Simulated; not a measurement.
# EuF3Cs, PBEsol +U with spin-orbit coupling: a self-consistent calculation at fixed positions

Program: an electronic-structure code (development build), plane waves with its own PAW datasets. The cell is a known structure type with other elements put in, at an estimated volume, with no exact symmetry. It was generated, and needn't be a real material.

## Input

Lengths are in Å, energies in eV and positions fractional. Keys for the starting density, mixing and convergence are left out.

```yaml
crystal:
  lattice:
    - [4.93484947, 0.0, 0.0]
    - [0.0, 4.93484947, 0.0]
    - [0.0, 0.0, 4.93484947]
  atoms:
    - { symbol: Eu, position: [0.006453614, 0.008349082, 0.980990524] }
    - { symbol: F, position: [0.512272937, 0.02573965, 0.993635742] }
    - { symbol: F, position: [0.995499175, 0.497362338, 0.014506192] }
    - { symbol: F, position: [0.013403246, 0.976464198, 0.512440294] }
    - { symbol: Cs, position: [0.494672868, 0.504858863, 0.498496895] }
kpoints:
  mp_grid: { grid: [4, 4, 4], shift: [0.0, 0.0, 0.0] }
magnetization:
  noncollinear: true
  spin_orbit: true
scf:
  occupations: { method: fermi_dirac }
hamiltonian:
  pseudopotentials: { kind: paw_fr }
  xc: pbesol
  hubbard:
    projectors: all-electron-ortho-atomic
    sites: [{ species: Eu, l: f, u_eff: 4.61 }]
basis:
  ecutwfc: 420
```

## Result

- Free energy: -16665.5372 eV per cell, -3333.1074 eV per atom (its zero depends on the PAW datasets)
- Energy extrapolated to zero smearing: -16665.4623 eV per cell
- Valence electrons: 47
- k-points at the start of the run: 36
- Spin: spinor wavefunctions, with every site's spin moment under 0.01 μB

Electrons near each atom are the smooth valence density's integral over a sphere (radii in Å: Eu 1.40, F 0.96, Cs 1.40). The spheres may overlap, only waves up to 11 Å⁻¹ are summed, and the values aren't ionic charges.

| Atom | Electrons |
|---|---|
| Eu 1 | 14.69 |
| F 2 | 6.66 |
| F 3 | 6.66 |
| F 4 | 6.66 |
| Cs 5 | 6.66 |

Eigenvalues of the Hubbard occupation matrices (spin and orbital together):

- Eu 1 4f: 0.00 0.00 0.00 0.00 0.00 0.00 0.33 0.33 1.00 1.00 1.00 1.00 1.00 1.00

Long-wave Fourier components of the smooth valence density, as the integral over the cell of the density times exp(-iG·r), in electrons:

| h k l | d, Å | Re | Im |
|---|---|---|---|
| 0 0 1 | 4.935 | 13.9 | 1.69 |
| 0 1 0 | 4.935 | 13.8 | -0.71 |
| 1 0 0 | 4.935 | 14.0 | -0.58 |
| 0 1 1 | 3.490 | 8.81 | -0.05 |
| 0 1 -1 | 3.490 | 8.75 | -5.20 |
| 1 0 1 | 3.490 | 8.88 | 1.84 |
| 1 0 -1 | 3.490 | 8.71 | -0.20 |
| 1 1 0 | 3.490 | 8.96 | 0.52 |
| 1 -1 0 | 3.490 | 8.70 | -1.57 |
| 1 1 1 | 2.849 | -9.36 | 1.60 |
| 1 1 -1 | 2.849 | -9.36 | -1.96 |
| 1 -1 1 | 2.849 | -9.22 | 2.42 |
| 1 -1 -1 | 2.849 | -9.42 | -1.12 |
| 0 0 2 | 2.467 | 24.0 | 0.67 |

A later search on this cell and these settings reached a lower state, so the state above isn't the ground state.
